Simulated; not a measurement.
# Ge2H8, r2SCAN: a self-consistent calculation at fixed positions

Program: an electronic-structure code (development build), plane waves with its own PAW datasets. The cell is a known structure type with other elements put in, then strained and with its atoms displaced. It was generated, and needn't be a real material.

## Input

Lengths are in Å, energies in eV and positions fractional. Keys for the starting density, mixing and convergence are left out.

```yaml
crystal:
  lattice:
    - [0.00645, 4.194824, 0.014267]
    - [4.104337, -2.091118, 0.025487]
    - [-0.194735, 2.073232, -6.995956]
  atoms:
    - { symbol: Ge, position: [0.929932, 0.759794, 0.75051] }
    - { symbol: Ge, position: [0.075645, 0.258686, 0.248306] }
    - { symbol: H, position: [0.974295, 0.446056, 0.802355] }
    - { symbol: H, position: [0.324193, 0.044477, 0.697631] }
    - { symbol: H, position: [0.027318, 0.549399, 0.199287] }
    - { symbol: H, position: [0.678593, 0.955056, 0.309456] }
    - { symbol: H, position: [0.755097, 0.64096, 0.576741] }
    - { symbol: H, position: [0.680675, 0.846813, 0.923641] }
    - { symbol: H, position: [0.255639, 0.362074, 0.423615] }
    - { symbol: H, position: [0.312171, 0.141526, 0.075253] }
kpoints:
  mp_grid: { grid: [5, 5, 3], shift: [0.0, 0.5, 0.0] }
magnetization:
  spin_polarized: false
scf:
  occupations: { method: fermi_dirac, width: 0.014 }
  lower_state_search: "off"
hamiltonian:
  pseudopotentials: { kind: paw }
  xc: r2scan
basis:
  ecutwfc: 500
```

## Result

- Free energy: -8732.0944 eV per cell, -873.2094 eV per atom (its zero depends on the PAW datasets)
- Energy extrapolated to zero smearing: -8732.0944 eV per cell
- Valence electrons: 36
- k-points at the start of the run: 38
- Spin: not polarised

Electrons near each atom are the smooth valence density's integral over a sphere (radii in Å: Ge 1.40, H 0.66). The spheres may overlap, only waves up to 11 Å⁻¹ are summed, and the values aren't ionic charges.

| Atom | Electrons |
|---|---|
| Ge 1 | 13.45 |
| Ge 2 | 13.44 |
| H 3 | 0.64 |
| H 4 | 0.67 |
| H 5 | 0.68 |
| H 6 | 0.65 |
| H 7 | 0.68 |
| H 8 | 0.69 |
| H 9 | 0.67 |
| H 10 | 0.67 |

Long-wave Fourier components of the smooth valence density, as the integral over the cell of the density times exp(-iG·r), in electrons:

| h k l | d, Å | Re | Im |
|---|---|---|---|
| 0 0 1 | 7.001 | 0.13 | 0.02 |
| 0 1 0 | 4.105 | 0.02 | 0.02 |
| 1 0 0 | 3.634 | 19.3 | -0.34 |
| 1 -1 1 | 3.615 | 19.3 | 0.80 |
| 0 1 -1 | 3.598 | 22.1 | -1.28 |
| 1 -1 0 | 3.596 | 9.55 | 0.37 |
| 1 0 1 | 3.593 | -9.34 | 0.08 |
| 0 0 2 | 3.501 | -21.5 | -0.07 |
| 0 1 1 | 3.487 | -20.5 | 1.11 |
| 1 0 -1 | 2.951 | 8.97 | -0.20 |
| 1 -1 2 | 2.929 | -8.65 | -0.37 |
| 1 -1 -1 | 2.900 | -18.5 | -0.62 |
| 1 0 2 | 2.887 | -18.8 | 0.13 |
| 0 1 -2 | 2.712 | 0.20 | 0.01 |

This state isn't known to be the ground state.
